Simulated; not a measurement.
# O8InW2K, LDA: a self-consistent calculation at fixed positions

Program: an electronic-structure code (development build), plane waves with its own PAW datasets. The cell is a known structure type with other elements put in, at an estimated volume. It was generated, and needn't be a real material.

## Input

Lengths are in Å, energies in eV and positions fractional. Keys for the starting density, mixing and convergence are left out.

```yaml
crystal:
  lattice:
    - [5.846719, 0.0, 0.0]
    - [-2.923359, 5.063409, 0.0]
    - [0.0, 0.0, 7.606741]
  atoms:
    - { symbol: O, position: [0.3333, 0.6667, 0.5] }
    - { symbol: O, position: [0.6667, 0.3333, 0.5] }
    - { symbol: In, position: [0.0, 0.0, 0.0] }
    - { symbol: W, position: [0.3333, 0.6667, 0.244] }
    - { symbol: W, position: [0.6667, 0.3333, 0.756] }
    - { symbol: O, position: [0.16, 0.84, 0.19] }
    - { symbol: O, position: [0.16, 0.32, 0.19] }
    - { symbol: O, position: [0.68, 0.84, 0.19] }
    - { symbol: O, position: [0.84, 0.16, 0.81] }
    - { symbol: O, position: [0.32, 0.16, 0.81] }
    - { symbol: O, position: [0.84, 0.68, 0.81] }
    - { symbol: K, position: [0.0, 0.0, 0.5] }
kpoints:
  mp_grid: { grid: [4, 4, 3], shift: [0.0, 0.0, 0.5] }
magnetization:
  spin_polarized: false
scf:
  occupations: { method: fermi_dirac }
  lower_state_search: "off"
hamiltonian:
  pseudopotentials: { kind: paw }
  xc: lda
basis:
  ecutwfc: 420
```

## Result

- Free energy: -31656.8657 eV per cell, -2638.0721 eV per atom (its zero depends on the PAW datasets)
- Energy extrapolated to zero smearing: -31656.8657 eV per cell
- Valence electrons: 98
- k-points at the start of the run: 17
- Spin: not polarised

Electrons near each atom are the smooth valence density's integral over a sphere (radii in Å: O 0.95, In 1.40, W 1.40, K 1.40). The spheres may overlap, only waves up to 11 Å⁻¹ are summed, and the values aren't ionic charges.

| Atom | Electrons |
|---|---|
| O 1 | 5.48 |
| O 2 | 5.48 |
| In 3 | 11.52 |
| W 4 | 13.54 |
| W 5 | 13.54 |
| O 6 | 5.72 |
| O 7 | 5.72 |
| O 8 | 5.72 |
| O 9 | 5.72 |
| O 10 | 5.72 |
| O 11 | 5.72 |
| K 12 | 7.81 |

Long-wave Fourier components of the smooth valence density, as its integral over the cell times exp(-iG·r), in electrons:

| h k l | d, Å | Re | Im |
|---|---|---|---|
| 0 0 1 | 7.607 | 5.47 | 0.00 |
| 1 0 0 | 5.063 | 8.24 | 0.00 |
| 0 1 0 | 5.063 | 8.24 | 0.00 |
| 1 -1 0 | 5.063 | 8.22 | 0.00 |
| 1 0 1 | 4.215 | -13.7 | 0.00 |
| 1 0 -1 | 4.215 | 34.4 | 0.00 |
| 0 1 1 | 4.215 | 34.4 | 0.00 |
| 0 1 -1 | 4.215 | -13.7 | 0.00 |
| 1 -1 1 | 4.215 | 34.4 | 0.00 |
| 1 -1 -1 | 4.215 | -13.6 | 0.00 |
| 0 0 2 | 3.803 | -14.8 | 0.00 |
| 0 1 2 | 3.041 | 16.9 | 0.00 |
| 0 1 -2 | 3.041 | 5.38 | 0.00 |
| 1 0 2 | 3.041 | 5.38 | 0.00 |

This state isn't known to be the ground state.
